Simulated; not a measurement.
# O2Cs2Cu2, HSE06: a self-consistent calculation at fixed positions

Program: an electronic-structure code (development build), plane waves with its own PAW datasets. The cell matches entry 1536681 of the Crystallography Open Database, at 0.977 times its volume per atom.

## Input

Lengths are in Å, energies in eV and positions fractional. Keys for the starting density, mixing and convergence are left out.

```yaml
crystal:
  lattice:
    - [-5.046216, 0.0, 0.0]
    - [0.0, 0.0, 5.852856]
    - [0.0, 5.078957, 2.926428]
  atoms:
    - { symbol: O, position: [0.75, 0.1337, 0.7342], spin: 0.0 }
    - { symbol: O, position: [0.25, 0.8679, 0.2658], spin: 0.0 }
    - { symbol: Cs, position: [0.75, 0.6725, 0.655], spin: 0.0 }
    - { symbol: Cs, position: [0.25, 0.3275, 0.345], spin: 0.0 }
    - { symbol: Cu, position: [0.0, 0.0062, 0.0], spin: 1.0 }
    - { symbol: Cu, position: [0.5, 0.0062, 0.0], spin: 1.0 }
kpoints:
  mp_grid: { grid: [2, 2, 2], shift: [0, 0, 0] }
magnetization:
  spin_polarized: true
scf:
  occupations: { method: fermi_dirac }
hamiltonian:
  pseudopotentials: { kind: paw }
  xc: hse06
basis:
  ecutwfc: 420
```

## Result

The hybrid ran on the mesh above. Its free energy and density were then corrected to a 4×4×4 mesh, by adding the change that a PBE run showed between the two meshes.

- Free energy: -25734.9104 eV per cell, -4289.1517 eV per atom (its zero depends on the PAW datasets)
- Valence electrons: 68
- k-points at the start of the run: 6
- Spin: collinear, with every site's spin moment under 0.01 μB

Electrons near each atom are the smooth valence density's integral over a sphere (radii in Å: O 0.95, Cs 1.40, Cu 1.40). The spheres may overlap, only waves up to 11 Å⁻¹ are summed, and the values aren't ionic charges.

| Atom | Electrons |
|---|---|
| O 1 | 5.68 |
| O 2 | 5.68 |
| Cs 3 | 6.70 |
| Cs 4 | 6.70 |
| Cu 5 | 19.11 |
| Cu 6 | 19.11 |

Long-wave Fourier components of the smooth valence density, as the integral over the cell of the density times exp(-iG·r), in electrons:

| h k l | d, Å | Re | Im |
|---|---|---|---|
| 0 0 1 | 5.079 | 26.4 | 0.00 |
| 0 1 0 | 5.071 | 36.3 | -1.38 |
| 0 1 1 | 5.071 | 36.3 | -1.38 |
| 1 0 1 | 3.580 | -16.9 | 0.00 |
| 1 0 -1 | 3.580 | 16.9 | 0.00 |
| 1 1 0 | 3.577 | 0.28 | -0.03 |
| 1 1 1 | 3.577 | -0.28 | 0.03 |
| 1 -1 0 | 3.577 | -0.28 | -0.03 |
| 1 -1 -1 | 3.577 | 0.28 | 0.03 |
| 0 1 2 | 2.931 | 27.3 | -1.09 |
| 0 1 -1 | 2.931 | 27.3 | -1.09 |
| 0 2 1 | 2.926 | 43.2 | -2.34 |
| 0 0 2 | 2.539 | 17.6 | 0.00 |
| 0 2 0 | 2.536 | 23.6 | -2.07 |

This state isn't known to be the ground state.
